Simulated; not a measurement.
# Hg6Sc2, PBE with spin-orbit coupling: a self-consistent calculation at fixed positions

Program: an electronic-structure code (development build), plane waves with its own PAW datasets. The cell is strained, with displaced atoms. It was generated, and needn't be a real material.

## Input

Lengths are in Å, energies in eV and positions fractional. Keys for the starting density, mixing and convergence are left out.

```yaml
crystal:
  lattice:
    - [6.494315, 0.006553, 0.000656]
    - [-3.241483, 5.622384, -0.002583]
    - [0.000491, -0.001947, 4.861745]
  atoms:
    - { symbol: Hg, position: [0.851016, 0.680028, 0.289385] }
    - { symbol: Hg, position: [0.16934, 0.840618, 0.743341] }
    - { symbol: Hg, position: [0.322437, 0.129894, 0.256576] }
    - { symbol: Hg, position: [0.165658, 0.339718, 0.764054] }
    - { symbol: Hg, position: [0.833802, 0.124501, 0.269715] }
    - { symbol: Hg, position: [0.668323, 0.856998, 0.733274] }
    - { symbol: Sc, position: [0.315459, 0.672906, 0.201419] }
    - { symbol: Sc, position: [0.672514, 0.302055, 0.765965] }
kpoints:
  mp_grid: { grid: [3, 3, 4], shift: [0.5, 0.0, 0.5] }
magnetization:
  noncollinear: true
  spin_orbit: true
scf:
  occupations: { method: fermi_dirac }
hamiltonian:
  pseudopotentials: { kind: paw_fr }
  xc: pbe
basis:
  ecutwfc: 420
```

## Result

- Free energy: -87397.7167 eV per cell, -10924.7146 eV per atom (its zero depends on the PAW datasets)
- Energy extrapolated to zero smearing: -87397.6367 eV per cell
- Valence electrons: 142
- k-points at the start of the run: 18
- Spin: spinor wavefunctions, with every site's spin moment under 0.01 μB

Electrons near each atom are the smooth valence density's integral over a sphere (radii in Å: Hg 1.40, Sc 1.40). The spheres may overlap, only waves up to 11 Å⁻¹ are summed, and the values aren't ionic charges.

| Atom | Electrons |
|---|---|
| Hg 1 | 18.63 |
| Hg 2 | 18.68 |
| Hg 3 | 18.64 |
| Hg 4 | 18.62 |
| Hg 5 | 18.67 |
| Hg 6 | 18.68 |
| Sc 7 | 9.42 |
| Sc 8 | 9.36 |

Long-wave Fourier components of the smooth valence density, as its integral over the cell times exp(-iG·r), in electrons:

| h k l | d, Å | Re | Im |
|---|---|---|---|
| 1 0 0 | 5.630 | 12.1 | -1.94 |
| 0 1 0 | 5.626 | 20.4 | 3.77 |
| 1 -1 0 | 5.620 | 4.27 | 2.00 |
| 0 0 1 | 4.862 | -4.24 | 0.82 |
| 1 0 -1 | 3.680 | -13.3 | -4.61 |
| 0 1 -1 | 3.680 | 2.80 | 1.14 |
| 1 0 1 | 3.679 | 7.63 | -9.71 |
| 1 -1 1 | 3.678 | -17.8 | -0.19 |
| 0 1 1 | 3.677 | -9.55 | -7.12 |
| 1 -1 -1 | 3.676 | 11.7 | 7.03 |
| 1 1 0 | 3.251 | -12.9 | 5.39 |
| 2 -1 0 | 3.247 | -13.3 | 1.79 |
| 1 -2 0 | 3.245 | -13.7 | 1.01 |
| 2 0 0 | 2.815 | -42.0 | -0.10 |

This state isn't known to be the ground state.
